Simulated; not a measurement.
# F2Sb2As2, PBE: a self-consistent calculation at fixed positions

Program: an electronic-structure code (development build), plane waves with its own PAW datasets. The cell is disordered. It was generated, and needn't be a real material.

## Input

Lengths are in Å, energies in eV and positions fractional. Keys for the starting density, mixing and convergence are left out.

```yaml
crystal:
  lattice:
    - [4.897738, 0.630537, -1.810964]
    - [-0.06533, 5.160794, 0.874106]
    - [-0.713215, 0.068183, 5.105867]
  atoms:
    - { symbol: F, position: [0.226012, 0.082461, 0.624321] }
    - { symbol: F, position: [0.4123, 0.403708, 0.444837] }
    - { symbol: Sb, position: [0.803534, 0.125308, 0.963569] }
    - { symbol: Sb, position: [0.485283, 0.948865, 0.341727] }
    - { symbol: As, position: [0.459679, 0.64063, 0.882009] }
    - { symbol: As, position: [0.938381, 0.50351, 0.463435] }
kpoints:
  mp_grid: { grid: [4, 4, 4], shift: [0.5, 0.5, 0.5] }
magnetization:
  spin_polarized: false
scf:
  occupations: { method: fermi_dirac }
  lower_state_search: "off"
hamiltonian:
  pseudopotentials: { kind: paw }
  xc: pbe
basis:
  ecutwfc: 420
```

## Result

- Free energy: -24294.3293 eV per cell, -4049.0549 eV per atom (its zero depends on the PAW datasets)
- Energy extrapolated to zero smearing: -24294.2777 eV per cell
- Valence electrons: 74
- k-points at the start of the run: 32
- Spin: not polarised

Electrons near each atom are the smooth valence density's integral over a sphere (radii in Å: F 0.96, Sb 1.40, As 1.40). The spheres may overlap, only waves up to 11 Å⁻¹ are summed, and the values aren't ionic charges.

| Atom | Electrons |
|---|---|
| F 1 | 6.64 |
| F 2 | 6.64 |
| Sb 3 | 12.83 |
| Sb 4 | 12.86 |
| As 5 | 13.70 |
| As 6 | 13.60 |

Long-wave Fourier components of the smooth valence density, as its integral over the cell times exp(-iG·r), in electrons:

| h k l | d, Å | Re | Im |
|---|---|---|---|
| 0 1 0 | 5.088 | -0.60 | -1.43 |
| 1 0 0 | 4.593 | -12.6 | 1.82 |
| 1 0 -1 | 4.446 | -8.52 | 9.43 |
| 0 0 1 | 4.434 | -8.33 | 0.78 |
| 0 1 1 | 3.804 | 7.93 | -0.93 |
| 1 1 0 | 3.704 | -1.28 | -10.4 |
| 1 -1 -1 | 3.493 | 10.7 | 9.43 |
| 1 1 -1 | 3.219 | 22.9 | -10.8 |
| 1 -1 0 | 3.175 | -8.91 | 10.9 |
| 0 1 -1 | 3.016 | 7.94 | 5.45 |
| 2 0 -1 | 2.625 | -10.5 | 5.87 |
| 1 0 1 | 2.617 | -1.76 | 9.91 |
| 1 1 1 | 2.573 | 27.6 | 15.4 |
| 0 2 0 | 2.544 | 17.5 | -11.8 |

This state isn't known to be the ground state.
